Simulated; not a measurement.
# P12Co4, a composed functional: a self-consistent calculation at fixed positions

Program: an electronic-structure code (development build), plane waves with its own PAW datasets. The cell is strained, with displaced atoms. It was generated, and needn't be a real material.

## Input

Lengths are in Å, energies in eV and positions fractional. Keys for the starting density, mixing and convergence are left out.

```yaml
crystal:
  lattice:
    - [-3.95363, 3.969651, 3.999919]
    - [3.950867, -3.931908, 3.959414]
    - [3.91173, 3.890008, -3.962176]
  atoms:
    - { symbol: P, position: [0.494064, 0.131789, 0.332502] }
    - { symbol: P, position: [0.780429, 0.120118, 0.615103] }
    - { symbol: P, position: [0.481989, 0.843461, 0.637789] }
    - { symbol: P, position: [0.152243, 0.817057, 0.325009] }
    - { symbol: P, position: [0.362623, 0.557167, 0.154274] }
    - { symbol: P, position: [0.658454, 0.79163, 0.148522] }
    - { symbol: P, position: [0.679269, 0.520583, 0.859878] }
    - { symbol: P, position: [0.358665, 0.202316, 0.849943] }
    - { symbol: P, position: [0.140097, 0.326283, 0.49588] }
    - { symbol: P, position: [0.130607, 0.651458, 0.790148] }
    - { symbol: P, position: [0.856982, 0.625116, 0.505958] }
    - { symbol: P, position: [0.866604, 0.353979, 0.205916] }
    - { symbol: Co, position: [0.534555, 0.509696, 0.537469] }
    - { symbol: Co, position: [0.98427, 0.00345, 0.490083] }
    - { symbol: Co, position: [0.499605, 0.003832, 0.001384] }
    - { symbol: Co, position: [0.016463, 0.529, 0.024629] }
kpoints:
  mp_grid: { grid: [3, 3, 3], shift: [0.5, 0.0, 0.0] }
magnetization:
  spin_polarized: false
scf:
  occupations: { method: fermi_dirac, width: 0.1492 }
  lower_state_search: "off"
hamiltonian:
  pseudopotentials: { kind: paw }
  xc: { exchange: { slater: 0.1, rpbe: 0.9 }, correlation: pbe }
basis:
  ecutwfc: 420
```

## Result

- Free energy: -29538.8743 eV per cell, -1846.1796 eV per atom (its zero depends on the PAW datasets)
- Energy extrapolated to zero smearing: -29538.7896 eV per cell
- Valence electrons: 128
- k-points at the start of the run: 14
- Spin: not polarised

Electrons near each atom are the smooth valence density's integral over a sphere (radii in Å: P 1.39, Co 1.39). The spheres may overlap, only waves up to 11 Å⁻¹ are summed, and the values aren't ionic charges.

| Atom | Electrons |
|---|---|
| P 1 | 4.71 |
| P 2 | 4.78 |
| P 3 | 4.59 |
| P 4 | 5.09 |
| P 5 | 4.73 |
| P 6 | 4.98 |
| P 7 | 5.01 |
| P 8 | 4.47 |
| P 9 | 4.73 |
| P 10 | 4.81 |
| P 11 | 4.94 |
| P 12 | 4.73 |
| Co 13 | 17.30 |
| Co 14 | 17.68 |
| Co 15 | 17.40 |
| Co 16 | 17.85 |

Long-wave Fourier components of the smooth valence density, as its integral over the cell times exp(-iG·r), in electrons:

| h k l | d, Å | Re | Im |
|---|---|---|---|
| 1 0 0 | 5.619 | -3.06 | 4.13 |
| 1 0 -1 | 5.595 | -5.62 | 0.49 |
| 0 1 0 | 5.592 | -4.70 | 5.42 |
| 1 -1 0 | 5.588 | -6.51 | -2.63 |
| 0 1 -1 | 5.566 | -5.78 | 5.62 |
| 0 0 1 | 5.529 | -4.97 | -1.19 |
| 1 1 -1 | 3.979 | -52.8 | 3.09 |
| 1 -1 -1 | 3.931 | -52.9 | -7.28 |
| 1 -1 1 | 3.929 | -50.0 | 3.32 |
| 2 0 -1 | 3.253 | -2.35 | 1.68 |
| 1 1 0 | 3.240 | -3.38 | 1.16 |
| 2 -1 0 | 3.237 | -1.98 | 7.60 |
| 2 -1 -1 | 3.233 | -2.30 | -4.07 |
| 0 2 -1 | 3.231 | -2.50 | -4.46 |

This state isn't known to be the ground state.
